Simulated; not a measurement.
# Cu5Sr, PBEsol with spin-orbit coupling: a self-consistent calculation at fixed positions

Program: an electronic-structure code (development build), plane waves with its own PAW datasets. The cell is strained, with displaced atoms. It was generated, and needn't be a real material.

## Input

Lengths are in Å, energies in eV and positions fractional. Keys for the starting density, mixing and convergence are left out.

```yaml
crystal:
  lattice:
    - [5.339768, 0.047507, 0.042158]
    - [-2.628742, 4.646662, -0.033148]
    - [0.032518, -0.01075, 4.097402]
  atoms:
    - { symbol: Cu, position: [0.33491, 0.660491, 0.97268], spin: 1, spin_axis: [0.00794, -0.00262, 0.99997] }
    - { symbol: Cu, position: [0.735068, 0.331535, 0.963243], spin: 1, spin_axis: [0.00794, -0.00262, 0.99997] }
    - { symbol: Sr, position: [0.943584, 0.998027, 0.963424] }
    - { symbol: Cu, position: [0.494229, 0.004305, 0.49045], spin: 1, spin_axis: [0.00794, -0.00262, 0.99997] }
    - { symbol: Cu, position: [0.534456, 0.499357, 0.534123], spin: 1, spin_axis: [0.00794, -0.00262, 0.99997] }
    - { symbol: Cu, position: [0.976361, 0.45529, 0.531478], spin: 1, spin_axis: [0.00794, -0.00262, 0.99997] }
kpoints:
  mp_grid: { grid: [4, 4, 5], shift: [0.0, 0.5, 0.5] }
magnetization:
  noncollinear: true
  spin_orbit: true
scf:
  occupations: { method: fermi_dirac }
hamiltonian:
  pseudopotentials: { kind: paw_fr }
  xc: pbesol
basis:
  ecutwfc: 420
```

## Result

- Free energy: -36437.1613 eV per cell, -6072.8602 eV per atom (its zero depends on the PAW datasets)
- Energy extrapolated to zero smearing: -36437.1298 eV per cell
- Valence electrons: 105
- k-points at the start of the run: 80
- Spin: spinor wavefunctions, with every site's spin moment under 0.01 μB

Electrons near each atom are the smooth valence density's integral over a sphere (radii in Å: Cu 1.40, Sr 1.40). The spheres may overlap, only waves up to 11 Å⁻¹ are summed, and the values aren't ionic charges.

| Atom | Electrons |
|---|---|
| Cu 1 | 18.49 |
| Cu 2 | 18.88 |
| Sr 3 | 8.16 |
| Cu 4 | 18.50 |
| Cu 5 | 18.49 |
| Cu 6 | 18.81 |

Long-wave Fourier components of the smooth valence density, as the integral over the cell of the density times exp(-iG·r), in electrons:

| h k l | d, Å | Re | Im |
|---|---|---|---|
| 1 0 0 | 4.671 | -20.4 | 10.2 |
| 0 1 0 | 4.670 | -26.6 | -5.55 |
| 1 -1 0 | 4.600 | -32.2 | 5.18 |
| 0 0 1 | 4.097 | -10.1 | 13.7 |
| 1 0 1 | 3.097 | 7.46 | -1.23 |
| 0 1 -1 | 3.088 | 1.88 | 13.1 |
| 1 -1 1 | 3.085 | 0.47 | 6.63 |
| 0 1 1 | 3.071 | 5.05 | -4.43 |
| 1 0 -1 | 3.063 | 12.8 | -1.45 |
| 1 -1 -1 | 3.035 | 1.30 | 10.2 |
| 1 1 0 | 2.710 | 17.3 | -12.6 |
| 2 -1 0 | 2.669 | 13.0 | -1.89 |
| 1 -2 0 | 2.669 | 15.2 | -9.66 |
| 2 0 0 | 2.335 | 20.1 | 10.2 |

This state isn't known to be the ground state.
